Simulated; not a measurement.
# P2ZrH2O6, PBE: a self-consistent calculation at fixed positions

Program: an electronic-structure code (development build), plane waves with its own PAW datasets. The cell is a slab in vacuum. It was generated, and needn't be a real material.

## Input

Lengths are in Å, energies in eV and positions fractional. Keys for the starting density, mixing and convergence are left out.

```yaml
crystal:
  lattice:
    - [5.58635, 0.0, 0.0]
    - [-0.474494, -5.648734, 0.0]
    - [0.0, 0.0, 17.386575]
  atoms:
    - { symbol: P, position: [0.06772, 0.266105, 0.160347] }
    - { symbol: P, position: [0.533437, 0.689651, 0.071288] }
    - { symbol: Zr, position: [0.529988, 0.973196, 0.250431] }
    - { symbol: H, position: [0.0438, 0.525251, 0.157043] }
    - { symbol: H, position: [0.544126, 0.426577, 0.066539] }
    - { symbol: O, position: [0.812836, 0.219729, 0.200324] }
    - { symbol: O, position: [0.05973, 0.185218, 0.074493] }
    - { symbol: O, position: [0.272215, 0.166907, 0.198544] }
    - { symbol: O, position: [0.782683, 0.797625, 0.019696] }
    - { symbol: O, position: [0.561484, 0.784314, 0.141211] }
    - { symbol: O, position: [0.311478, 0.794058, 0.027968] }
kpoints:
  mp_grid: { grid: [3, 3, 1], shift: [0.0, 0.0, 0.0] }
magnetization:
  spin_polarized: false
scf:
  occupations: { method: fermi_dirac }
  lower_state_search: "off"
hamiltonian:
  pseudopotentials: { kind: paw }
  xc: pbe
basis:
  ecutwfc: 420
```

## Result

- Free energy: -9125.2323 eV per cell, -829.5666 eV per atom (its zero depends on the PAW datasets)
- Energy extrapolated to zero smearing: -9125.0520 eV per cell
- Valence electrons: 60
- k-points at the start of the run: 5
- Spin: not polarised

Electrons near each atom are the smooth valence density's integral over a sphere (radii in Å: P 1.39, Zr 1.40, H 0.66, O 0.95). The spheres may overlap, only waves up to 11 Å⁻¹ are summed, and the values aren't ionic charges.

| Atom | Electrons |
|---|---|
| P 1 | 8.55 |
| P 2 | 8.68 |
| Zr 3 | 9.84 |
| H 4 | 0.70 |
| H 5 | 0.68 |
| O 6 | 5.79 |
| O 7 | 5.68 |
| O 8 | 5.95 |
| O 9 | 5.45 |
| O 10 | 6.10 |
| O 11 | 5.60 |

Long-wave Fourier components of the smooth valence density, as its integral over the cell times exp(-iG·r), in electrons:

| h k l | d, Å | Re | Im |
|---|---|---|---|
| 0 0 1 | 17.387 | 33.2 | -39.1 |
| 0 0 2 | 8.693 | -5.11 | -29.5 |
| 0 0 3 | 5.795 | -6.41 | -2.10 |
| 0 1 0 | 5.649 | 16.2 | 1.64 |
| 1 0 0 | 5.567 | -8.62 | 0.96 |
| 0 1 1 | 5.372 | -1.78 | -6.09 |
| 0 1 -1 | 5.372 | 11.0 | 19.7 |
| 1 0 1 | 5.302 | 0.26 | 7.39 |
| 1 0 -1 | 5.302 | -1.53 | -8.24 |
| 0 1 2 | 4.737 | -10.5 | 11.8 |
| 0 1 -2 | 4.737 | -5.47 | 18.8 |
| 1 0 2 | 4.688 | 5.51 | -1.28 |
| 1 0 -2 | 4.688 | 7.53 | -1.64 |
| 0 0 4 | 4.347 | 10.3 | 0.58 |

This state isn't known to be the ground state.
